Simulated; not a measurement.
# SrSb2Au6, PBE0: a self-consistent calculation at fixed positions

Program: an electronic-structure code (development build), plane waves with its own PAW datasets. The cell is a known structure type with other elements put in, at an estimated volume. It was generated, and needn't be a real material.

## Input

Lengths are in Å, energies in eV and positions fractional. Keys for the starting density, mixing and convergence are left out.

```yaml
crystal:
  lattice:
    - [3.054272, 5.290151, 0.0]
    - [-3.054272, 5.290151, 0.0]
    - [0.0, 0.0, 6.216871]
  atoms:
    - { symbol: Sr, position: [0.0, 0.0, 0.0] }
    - { symbol: Sb, position: [0.33333, 0.33334, 0.5] }
    - { symbol: Sb, position: [0.66667, 0.66666, 0.5] }
    - { symbol: Au, position: [0.3798, 0.6202, 0.3035] }
    - { symbol: Au, position: [0.0, 0.3798, 0.3035] }
    - { symbol: Au, position: [0.6202, 0.0, 0.3035] }
    - { symbol: Au, position: [0.0, 0.6202, 0.6965] }
    - { symbol: Au, position: [0.6202, 0.3798, 0.6965] }
    - { symbol: Au, position: [0.3798, 0.0, 0.6965] }
kpoints:
  mp_grid: { grid: [2, 2, 2], shift: [0, 0, 0] }
magnetization:
  spin_polarized: false
scf:
  occupations: { method: fermi_dirac }
hamiltonian:
  pseudopotentials: { kind: paw }
  xc: pbe0
basis:
  ecutwfc: 420
```

## Result

The hybrid ran on the mesh above. Its free energy and density were then corrected to a 4×4×3 mesh, by adding the change that a PBE run showed between the two meshes.

- Free energy: -95401.1007 eV per cell, -10600.1223 eV per atom (its zero depends on the PAW datasets)
- Valence electrons: 154
- k-points at the start of the run: 4
- Spin: not polarised

Electrons near each atom are the smooth valence density's integral over a sphere (radii in Å: Sr 1.40, Sb 1.40, Au 1.40). The spheres may overlap, only waves up to 11 Å⁻¹ are summed, and the values aren't ionic charges.

| Atom | Electrons |
|---|---|
| Sr 1 | 8.12 |
| Sb 2 | 14.93 |
| Sb 3 | 14.93 |
| Au 4 | 18.39 |
| Au 5 | 18.39 |
| Au 6 | 18.39 |
| Au 7 | 18.39 |
| Au 8 | 18.39 |
| Au 9 | 18.39 |

Long-wave Fourier components of the smooth valence density, as its integral over the cell times exp(-iG·r), in electrons:

| h k l | d, Å | Re | Im |
|---|---|---|---|
| 0 0 1 | 6.217 | -51.1 | 0.00 |
| 1 1 0 | 5.290 | -19.5 | 0.00 |
| 0 1 0 | 5.290 | -19.5 | 0.00 |
| 1 0 0 | 5.290 | -19.5 | 0.00 |
| 0 1 1 | 4.029 | 21.2 | 0.00 |
| 0 1 -1 | 4.029 | 21.2 | 0.00 |
| 1 0 1 | 4.029 | 21.2 | 0.00 |
| 1 0 -1 | 4.029 | 21.2 | 0.00 |
| 1 1 1 | 4.029 | 21.2 | 0.00 |
| 1 1 -1 | 4.029 | 21.2 | 0.00 |
| 0 0 2 | 3.108 | -33.5 | 0.00 |
| 1 2 0 | 3.054 | -10.5 | 0.00 |
| 1 -1 0 | 3.054 | -10.5 | 0.00 |
| 2 1 0 | 3.054 | -10.5 | 0.00 |

This state isn't known to be the ground state.
